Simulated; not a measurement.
# P8V2Rh, a composed functional +U: a self-consistent calculation at fixed positions

Program: an electronic-structure code (development build), plane waves with its own PAW datasets. The cell is a crystal's, with a point defect. It was generated, and needn't be a real material.

## Input

Lengths are in Å, energies in eV and positions fractional. Keys for the starting density, mixing and convergence are left out.

```yaml
crystal:
  lattice:
    - [5.343141, -0.002792, -0.071025]
    - [2.67449, -5.588182, -0.075294]
    - [2.202089, -0.040856, -5.521175]
  atoms:
    - { symbol: P, position: [0.581399, 0.487601, 0.841223] }
    - { symbol: P, position: [0.96027, 0.525807, 0.632533] }
    - { symbol: P, position: [0.53102, 0.464782, 0.197083] }
    - { symbol: P, position: [0.094239, 0.402127, 0.315079] }
    - { symbol: V, position: [0.001197, 0.879722, 0.768804] }
    - { symbol: V, position: [0.950177, 0.151752, 0.225133] }
    - { symbol: P, position: [0.324009, 0.814771, 0.361531] }
    - { symbol: P, position: [0.837464, 0.800017, 0.19356] }
    - { symbol: P, position: [0.602911, 0.199958, 0.684321] }
    - { symbol: P, position: [0.207625, 0.17302, 0.830846] }
    - { symbol: Rh, position: [0.430212, 0.119228, 0.033737] }
kpoints:
  mp_grid: { grid: [4, 3, 4], shift: [0.0, 0.5, 0.5] }
magnetization:
  spin_polarized: false
scf:
  occupations: { method: gaussian, width: 0.0713 }
  lower_state_search: "off"
hamiltonian:
  pseudopotentials: { kind: paw }
  xc: { exchange: r2scan, correlation: pbe }
  hubbard:
    projectors: all-electron-ortho-atomic
    sites: [{ species: V, l: d, u: 6.48, j: 0.53 }]
basis:
  ecutwfc: 500
```

## Result

- Free energy: -18305.8096 eV per cell, -1664.1645 eV per atom (its zero depends on the PAW datasets)
- Energy extrapolated to zero smearing: -18305.8058 eV per cell
- Valence electrons: 83
- k-points at the start of the run: 24
- Spin: not polarised

Electrons near each atom are the smooth valence density's integral over a sphere (radii in Å: P 1.39, V 1.40, Rh 1.40). The spheres may overlap, only waves up to 11 Å⁻¹ are summed, and the values aren't ionic charges.

| Atom | Electrons |
|---|---|
| P 1 | 5.48 |
| P 2 | 5.42 |
| P 3 | 5.27 |
| P 4 | 5.56 |
| V 5 | 12.29 |
| V 6 | 12.91 |
| P 7 | 4.86 |
| P 8 | 4.71 |
| P 9 | 6.05 |
| P 10 | 6.32 |
| Rh 11 | 17.72 |

Eigenvalues of the Hubbard occupation matrices (for one spin):

- V 5 3d: 0.06 0.13 0.25 0.54 0.92
- V 6 3d: 0.12 0.13 0.33 0.58 0.81

Long-wave Fourier components of the smooth valence density, as its integral over the cell times exp(-iG·r), in electrons:

| h k l | d, Å | Re | Im |
|---|---|---|---|
| 0 1 0 | 5.586 | 17.0 | -14.0 |
| 0 0 1 | 5.491 | 15.8 | -3.62 |
| 1 0 0 | 4.523 | 6.41 | -2.78 |
| 1 1 0 | 4.508 | 1.38 | 4.26 |
| 1 1 1 | 4.317 | -19.4 | 4.85 |
| 1 0 1 | 4.292 | -11.1 | -2.07 |
| 0 1 1 | 3.944 | 1.43 | -9.78 |
| 0 1 -1 | 3.888 | 20.7 | -9.78 |
| 1 0 -1 | 3.018 | -9.59 | -4.81 |
| 1 1 -1 | 3.000 | 2.48 | 1.65 |
| 1 -1 0 | 2.979 | 5.52 | -10.2 |
| 1 2 0 | 2.967 | -5.06 | 10.7 |
| 1 2 1 | 2.922 | -26.0 | 10.7 |
| 1 -1 1 | 2.899 | 16.7 | -6.55 |

A later search on this cell and these settings reached a state 2.7 meV per atom lower, so the state above isn't the ground state.
